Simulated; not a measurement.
# S4C4N4Ag4, a composed functional: a self-consistent calculation at fixed positions

Program: an electronic-structure code (development build), plane waves with its own PAW datasets. The cell is disordered. It was generated, and needn't be a real material.

## Input

Lengths are in Å, energies in eV and positions fractional. Keys for the starting density, mixing and convergence are left out.

```yaml
crystal:
  lattice:
    - [5.01736, 0.203042, -0.386829]
    - [0.54898, 7.733547, 1.386166]
    - [-0.526547, -2.455291, 8.206814]
  atoms:
    - { symbol: S, position: [0.906803, 0.873949, 0.380014] }
    - { symbol: S, position: [0.961466, 0.950755, 0.701303] }
    - { symbol: S, position: [0.876073, 0.973066, 0.081837] }
    - { symbol: S, position: [0.363601, 0.644186, 0.4368] }
    - { symbol: C, position: [0.389042, 0.088028, 0.200427] }
    - { symbol: C, position: [0.942727, 0.572473, 0.23363] }
    - { symbol: C, position: [0.267247, 0.803108, 0.919953] }
    - { symbol: C, position: [0.90116, 0.276452, 0.778961] }
    - { symbol: "N", position: [0.543093, 0.982743, 0.835205] }
    - { symbol: "N", position: [0.311827, 0.652919, 0.138254] }
    - { symbol: "N", position: [0.188953, 0.115035, 0.945832] }
    - { symbol: "N", position: [0.314666, 0.462679, 0.658097] }
    - { symbol: Ag, position: [0.830807, 0.357275, 0.458462] }
    - { symbol: Ag, position: [0.389649, 0.085034, 0.531303] }
    - { symbol: Ag, position: [0.599113, 0.338682, 0.042343] }
    - { symbol: Ag, position: [0.764482, 0.637925, 0.825113] }
kpoints:
  mp_grid: { grid: [4, 3, 2], shift: [0.0, 0.5, 0.0] }
magnetization:
  spin_polarized: false
scf:
  occupations: { method: fermi_dirac }
  lower_state_search: "off"
hamiltonian:
  pseudopotentials: { kind: paw }
  xc: { exchange: slater, correlation: pbe }
basis:
  ecutwfc: 420
```

## Result

- Free energy: -35397.6938 eV per cell, -2212.3559 eV per atom (its zero depends on the PAW datasets)
- Energy extrapolated to zero smearing: -35397.4910 eV per cell
- Valence electrons: 136
- k-points at the start of the run: 14
- Spin: not polarised

Electrons near each atom are the smooth valence density's integral over a sphere (radii in Å: S 1.32, C 1.06, N 1.02, Ag 1.40). The spheres may overlap, only waves up to 11 Å⁻¹ are summed, and the values aren't ionic charges.

| Atom | Electrons |
|---|---|
| S 1 | 4.77 |
| S 2 | 4.77 |
| S 3 | 4.71 |
| S 4 | 4.69 |
| C 5 | 2.82 |
| C 6 | 2.84 |
| C 7 | 2.83 |
| C 8 | 2.83 |
| N 9 | 4.10 |
| N 10 | 4.08 |
| N 11 | 4.12 |
| N 12 | 4.05 |
| Ag 13 | 17.66 |
| Ag 14 | 17.66 |
| Ag 15 | 17.64 |
| Ag 16 | 17.65 |

Long-wave Fourier components of the smooth valence density, as its integral over the cell times exp(-iG·r), in electrons:

| h k l | d, Å | Re | Im |
|---|---|---|---|
| 0 0 1 | 8.444 | -2.51 | 11.1 |
| 0 1 0 | 7.797 | -4.76 | -14.3 |
| 0 1 -1 | 6.052 | 1.24 | 7.23 |
| 0 1 1 | 5.451 | -15.3 | 12.0 |
| 1 0 0 | 4.966 | -11.3 | 19.4 |
| 1 0 -1 | 4.561 | -1.20 | 9.81 |
| 1 1 0 | 4.349 | -0.05 | -13.0 |
| 0 0 2 | 4.222 | 25.7 | 6.91 |
| 1 1 -1 | 4.181 | 4.97 | 28.0 |
| 1 0 1 | 4.046 | -11.9 | 8.95 |
| 1 -1 0 | 4.045 | -8.07 | -34.4 |
| 0 2 0 | 3.898 | 4.76 | -3.30 |
| 0 1 -2 | 3.887 | 18.0 | -24.4 |
| 1 -1 -1 | 3.732 | 14.6 | -18.0 |

This state isn't known to be the ground state.
